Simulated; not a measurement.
# Mn2Cr, PBE: a self-consistent calculation at fixed positions

Program: an electronic-structure code (development build), plane waves with its own PAW datasets. The cell is a known structure type with other elements put in, at an estimated volume. It was generated, and needn't be a real material.

## Input

Lengths are in Å, energies in eV and positions fractional. Keys for the starting density, mixing and convergence are left out.

```yaml
crystal:
  lattice:
    - [2.63278711, 0.0, 0.0]
    - [-1.31639355, 2.28006052, 0.0]
    - [0.0, 0.0, 6.44885406]
  atoms:
    - { symbol: Mn, position: [0.0, 0.0, 0.0], spin: 2.79, spin_axis: [0.52184, 0.85098, -0.05926] }
    - { symbol: Cr, position: [0.333333333, 0.666666667, 0.333333333], spin: 1.86, spin_axis: [-0.37627, -0.41452, -0.82861] }
    - { symbol: Mn, position: [0.666666667, 0.333333333, 0.666666667], spin: 2.79, spin_axis: [-0.14558, -0.43646, 0.88787] }
kpoints:
  mp_grid: { grid: [8, 8, 3], shift: [0.0, 0.0, 0.0] }
magnetization:
  noncollinear: true
  spin_orbit: false
scf:
  occupations: { method: cold, width: 0.0392 }
hamiltonian:
  pseudopotentials: { kind: paw }
  xc: pbe
basis:
  ecutwfc: 420
```

## Result

The moments were held by a constraint that the input above leaves out: spin_locking {"lock_directions": true}.

- Free energy: -11174.4530 eV per cell, -3724.8177 eV per atom (its zero depends on the PAW datasets)
- Energy extrapolated to zero smearing: -11174.4532 eV per cell
- Valence electrons: 44
- k-points at the start of the run: 45
- Spin: spinor wavefunctions
- Total spin moment of the cell: about (0.4, 0.5, 0.9) μB

Electrons near each atom are the smooth valence density's integral over a sphere (radii in Å: Mn 1.40, Cr 1.40). The spheres may overlap, only waves up to 11 Å⁻¹ are summed, and the values aren't ionic charges. The spin moments are the program's own, under a smooth weight round each atom that overlaps its neighbours', so an atom can show some of a neighbour's spin and they needn't add up to the total.

| Atom | Electrons | Spin moment (x, y, z), μB |
|---|---|---|
| Mn 1 | 14.69 | 0.77, 1.25, -0.09 |
| Cr 2 | 13.59 | -0.14, -0.16, -0.32 |
| Mn 3 | 14.69 | -0.21, -0.64, 1.30 |

Long-wave Fourier components of the smooth valence density, as its integral over the cell times exp(-iG·r), in electrons:

| h k l | d, Å | Re | Im |
|---|---|---|---|
| 0 0 1 | 6.449 | 0.51 | 0.89 |
| 0 0 2 | 3.224 | 0.52 | -0.90 |
| 1 0 0 | 2.280 | 0.48 | 0.83 |
| 0 1 0 | 2.280 | 0.48 | -0.83 |
| 1 -1 0 | 2.280 | 0.48 | -0.83 |
| 1 0 1 | 2.150 | 0.47 | -0.82 |
| 1 0 -1 | 2.150 | 23.0 | 0.00 |
| 1 -1 1 | 2.150 | 23.0 | 0.00 |
| 1 -1 -1 | 2.150 | 0.47 | 0.82 |
| 0 1 1 | 2.150 | 23.0 | 0.00 |
| 0 1 -1 | 2.150 | 0.47 | 0.82 |
| 0 0 3 | 2.150 | 23.0 | 0.00 |
| 1 0 2 | 1.862 | 19.7 | 0.00 |
| 1 0 -2 | 1.862 | 0.42 | -0.73 |
